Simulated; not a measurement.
# F6CuSn, r2SCAN +U: a self-consistent calculation at fixed positions

Program: an electronic-structure code (development build), plane waves with its own PAW datasets. The cell matches entry 1537437 of the Crystallography Open Database, at 1.003 times its volume per atom.

## Input

Lengths are in Å, energies in eV and positions fractional. Keys for the starting density, mixing and convergence are left out.

```yaml
crystal:
  lattice:
    - [2.56742988, 1.48230289, 4.61103401]
    - [-2.56742988, 1.48230289, 4.61103401]
    - [0.0, -2.96461579, 4.61103401]
  atoms:
    - { symbol: F, position: [0.421, 0.809, 0.019] }
    - { symbol: F, position: [0.019, 0.421, 0.809] }
    - { symbol: F, position: [0.809, 0.019, 0.421] }
    - { symbol: F, position: [0.579, 0.191, 0.981] }
    - { symbol: F, position: [0.981, 0.579, 0.191] }
    - { symbol: F, position: [0.191, 0.981, 0.579] }
    - { symbol: Cu, position: [0.5, 0.5, 0.5] }
    - { symbol: Sn, position: [0.0, 0.0, 0.0] }
kpoints:
  mp_grid: { grid: [4, 4, 4], shift: [0.5, 0.5, 0.5] }
magnetization:
  spin_polarized: true
scf:
  occupations: { method: fermi_dirac, width: 0.0172 }
hamiltonian:
  pseudopotentials: { kind: paw }
  xc: r2scan
  hubbard:
    projectors: all-electron-ortho-atomic
    sites: [{ species: Cu, l: d, u_eff: 3.2 }]
basis:
  ecutwfc: 500
```

## Result

- Free energy: -17527.3815 eV per cell, -2190.9227 eV per atom (its zero depends on the PAW datasets)
- Energy extrapolated to zero smearing: -17527.3815 eV per cell
- Valence electrons: 75
- k-points at the start of the run: 32 (the crystal's symmetry wasn't imposed)
- Spin: collinear
- Total spin moment of the cell: about 1.0 μB

Electrons near each atom are the smooth valence density's integral over a sphere (radii in Å: F 0.96, Cu 1.40, Sn 1.40). The spheres may overlap, only waves up to 11 Å⁻¹ are summed, and the values aren't ionic charges. The spin moments are the program's own, from other spheres that don't overlap.

| Atom | Electrons | Spin moment, μB |
|---|---|---|
| F 1 | 6.73 | 0.01 |
| F 2 | 6.73 | 0.05 |
| F 3 | 6.73 | 0.01 |
| F 4 | 6.73 | 0.01 |
| F 5 | 6.73 | 0.05 |
| F 6 | 6.73 | 0.01 |
| Cu 7 | 17.45 | 0.86 |
| Sn 8 | 12.96 | 0.00 |

Eigenvalues of the Hubbard occupation matrices (spin up; spin down):

- Cu 7 3d: 0.99 0.99 0.99 0.99 0.99; 0.16 0.99 0.99 0.99 1.00

Long-wave Fourier components of the smooth valence density, as its integral over the cell times exp(-iG·r), in electrons:

| h k l | d, Å | Re | Im |
|---|---|---|---|
| 1 1 1 | 4.611 | -5.70 | 0.00 |
| 0 0 1 | 4.234 | -0.05 | 0.00 |
| 1 0 0 | 4.234 | -0.08 | 0.00 |
| 0 1 1 | 3.740 | 20.6 | 0.00 |
| 1 0 1 | 3.740 | 20.6 | 0.00 |
| 1 1 0 | 3.740 | 20.7 | 0.00 |
| 1 1 2 | 2.730 | 24.5 | 0.00 |
| 1 2 1 | 2.730 | 24.6 | 0.00 |
| 2 1 1 | 2.730 | 24.7 | 0.00 |
| 1 -1 0 | 2.567 | 7.05 | 0.00 |
| 0 1 -1 | 2.567 | 7.06 | 0.00 |
| 1 0 -1 | 2.567 | 7.09 | 0.00 |
| 1 2 2 | 2.349 | -10.7 | 0.00 |
| 2 1 2 | 2.349 | -10.8 | 0.00 |

This state isn't known to be the ground state.
